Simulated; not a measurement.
# S8P8, PBE: a self-consistent calculation at fixed positions

Program: an electronic-structure code (development build), plane waves with its own PAW datasets. The cell is disordered. It was generated, and needn't be a real material.

## Input

Lengths are in Å, energies in eV and positions fractional. Keys for the starting density, mixing and convergence are left out.

```yaml
crystal:
  lattice:
    - [7.084478, 1.23186, 1.152792]
    - [0.116631, 7.741653, 0.874953]
    - [-0.510436, -0.285713, 6.857648]
  atoms:
    - { symbol: S, position: [0.167098, 0.119507, 0.838918] }
    - { symbol: S, position: [0.396273, 0.580632, 0.970299] }
    - { symbol: P, position: [0.472436, 0.75238, 0.285087] }
    - { symbol: P, position: [0.895628, 0.989687, 0.635381] }
    - { symbol: P, position: [0.96116, 0.340052, 0.537221] }
    - { symbol: P, position: [0.035633, 0.511301, 0.878051] }
    - { symbol: S, position: [0.193252, 0.05363, 0.350829] }
    - { symbol: S, position: [0.500078, 0.048027, 0.588369] }
    - { symbol: S, position: [0.753167, 0.966792, 0.256198] }
    - { symbol: S, position: [0.756032, 0.684796, 0.54934] }
    - { symbol: S, position: [0.087504, 0.702439, 0.24577] }
    - { symbol: S, position: [0.896615, 0.267864, 0.142157] }
    - { symbol: P, position: [0.343613, 0.3715, 0.322194] }
    - { symbol: P, position: [0.651982, 0.828734, 0.915934] }
    - { symbol: P, position: [0.562874, 0.393491, 0.646907] }
    - { symbol: P, position: [0.232735, 0.725937, 0.621163] }
kpoints:
  mp_grid: { grid: [3, 3, 3], shift: [0.0, 0.0, 0.5] }
magnetization:
  spin_polarized: false
scf:
  occupations: { method: fermi_dirac }
  lower_state_search: "off"
hamiltonian:
  pseudopotentials: { kind: paw }
  xc: pbe
basis:
  ecutwfc: 420
```

## Result

- Free energy: -13244.2441 eV per cell, -827.7653 eV per atom (its zero depends on the PAW datasets)
- Energy extrapolated to zero smearing: -13244.0480 eV per cell
- Valence electrons: 88
- k-points at the start of the run: 14
- Spin: not polarised

Electrons near each atom are the smooth valence density's integral over a sphere (radii in Å: S 1.32, P 1.39). The spheres may overlap, only waves up to 11 Å⁻¹ are summed, and the values aren't ionic charges.

| Atom | Electrons |
|---|---|
| S 1 | 4.86 |
| S 2 | 4.94 |
| P 3 | 3.86 |
| P 4 | 3.83 |
| P 5 | 3.83 |
| P 6 | 3.78 |
| S 7 | 4.90 |
| S 8 | 4.90 |
| S 9 | 4.90 |
| S 10 | 4.96 |
| S 11 | 4.89 |
| S 12 | 4.88 |
| P 13 | 3.76 |
| P 14 | 3.81 |
| P 15 | 3.80 |
| P 16 | 3.85 |

Long-wave Fourier components of the smooth valence density, as its integral over the cell times exp(-iG·r), in electrons:

| h k l | d, Å | Re | Im |
|---|---|---|---|
| 0 1 0 | 7.622 | 3.11 | 4.76 |
| 1 0 0 | 7.119 | 3.16 | -2.40 |
| 0 0 1 | 6.851 | -9.43 | -1.52 |
| 1 1 0 | 5.801 | -1.20 | -2.36 |
| 0 1 1 | 5.241 | -4.08 | -1.68 |
| 1 0 1 | 5.108 | 0.50 | -4.50 |
| 0 1 -1 | 4.961 | -6.77 | 2.48 |
| 1 0 -1 | 4.781 | 2.58 | -0.02 |
| 1 -1 0 | 4.758 | 2.58 | 8.90 |
| 1 1 1 | 4.652 | 5.13 | -3.76 |
| 1 1 -1 | 4.232 | 0.56 | 1.80 |
| 1 -1 1 | 3.926 | 3.61 | 10.0 |
| 1 -1 -1 | 3.890 | -4.10 | 6.35 |
| 0 2 0 | 3.811 | 0.29 | -4.46 |

This state isn't known to be the ground state.
